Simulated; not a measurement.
# Sc2Rh2, a composed functional: a self-consistent calculation at fixed positions

Program: an electronic-structure code (development build), plane waves with its own PAW datasets. The cell is strained, with displaced atoms. It was generated, and needn't be a real material.

## Input

Lengths are in Å, energies in eV and positions fractional. Keys for the starting density, mixing and convergence are left out.

```yaml
crystal:
  lattice:
    - [3.157957, 0.03866, -3.210622]
    - [0.042158, 3.153715, 0.003498]
    - [3.150258, 0.045657, 3.202923]
  atoms:
    - { symbol: Sc, position: [0.009798, 0.501089, 0.516008] }
    - { symbol: Sc, position: [0.52377, 0.529664, 0.002303] }
    - { symbol: Rh, position: [0.00287, 0.05721, 0.989664] }
    - { symbol: Rh, position: [0.514748, 0.01592, 0.458172] }
kpoints:
  mp_grid: { grid: [4, 6, 4], shift: [0.5, 0.0, 0.5] }
magnetization:
  spin_polarized: false
scf:
  occupations: { method: gaussian, width: 0.0371 }
hamiltonian:
  pseudopotentials: { kind: paw }
  xc:
    exchange: { pbe: { weight: 1.0, kappa: 0.917, mu: 0.17 } }
    correlation: { pbesol: 1.0 }
basis:
  ecutwfc: 420
```

## Result

- Free energy: -17006.9532 eV per cell, -4251.7383 eV per atom (its zero depends on the PAW datasets)
- Energy extrapolated to zero smearing: -17006.9514 eV per cell
- Valence electrons: 56
- k-points at the start of the run: 48
- Spin: not polarised

Electrons near each atom are the smooth valence density's integral over a sphere (radii in Å: Sc 1.40, Rh 1.40). The spheres may overlap, only waves up to 11 Å⁻¹ are summed, and the values aren't ionic charges.

| Atom | Electrons |
|---|---|
| Sc 1 | 9.88 |
| Sc 2 | 9.92 |
| Rh 3 | 16.40 |
| Rh 4 | 16.39 |

Long-wave Fourier components of the smooth valence density, as the integral over the cell of the density times exp(-iG·r), in electrons:

| h k l | d, Å | Re | Im |
|---|---|---|---|
| 1 0 0 | 4.502 | 0.13 | 1.77 |
| 0 0 1 | 4.491 | 0.49 | -1.97 |
| 1 0 -1 | 3.207 | 8.56 | -4.26 |
| 1 0 1 | 3.153 | 9.13 | 4.61 |
| 0 1 0 | 3.153 | 8.47 | -3.80 |
| 0 1 1 | 2.606 | -0.20 | -3.72 |
| 1 1 0 | 2.604 | -0.79 | -3.13 |
| 1 -1 0 | 2.562 | -0.54 | 3.53 |
| 0 1 -1 | 2.556 | -0.18 | 0.89 |
| 1 1 1 | 2.260 | 24.6 | -4.31 |
| 2 0 0 | 2.251 | 24.8 | -3.70 |
| 1 -1 -1 | 2.251 | 24.6 | 0.62 |
| 1 1 -1 | 2.246 | 23.3 | -8.15 |
| 0 0 2 | 2.246 | 23.9 | 3.88 |

This state isn't known to be the ground state.
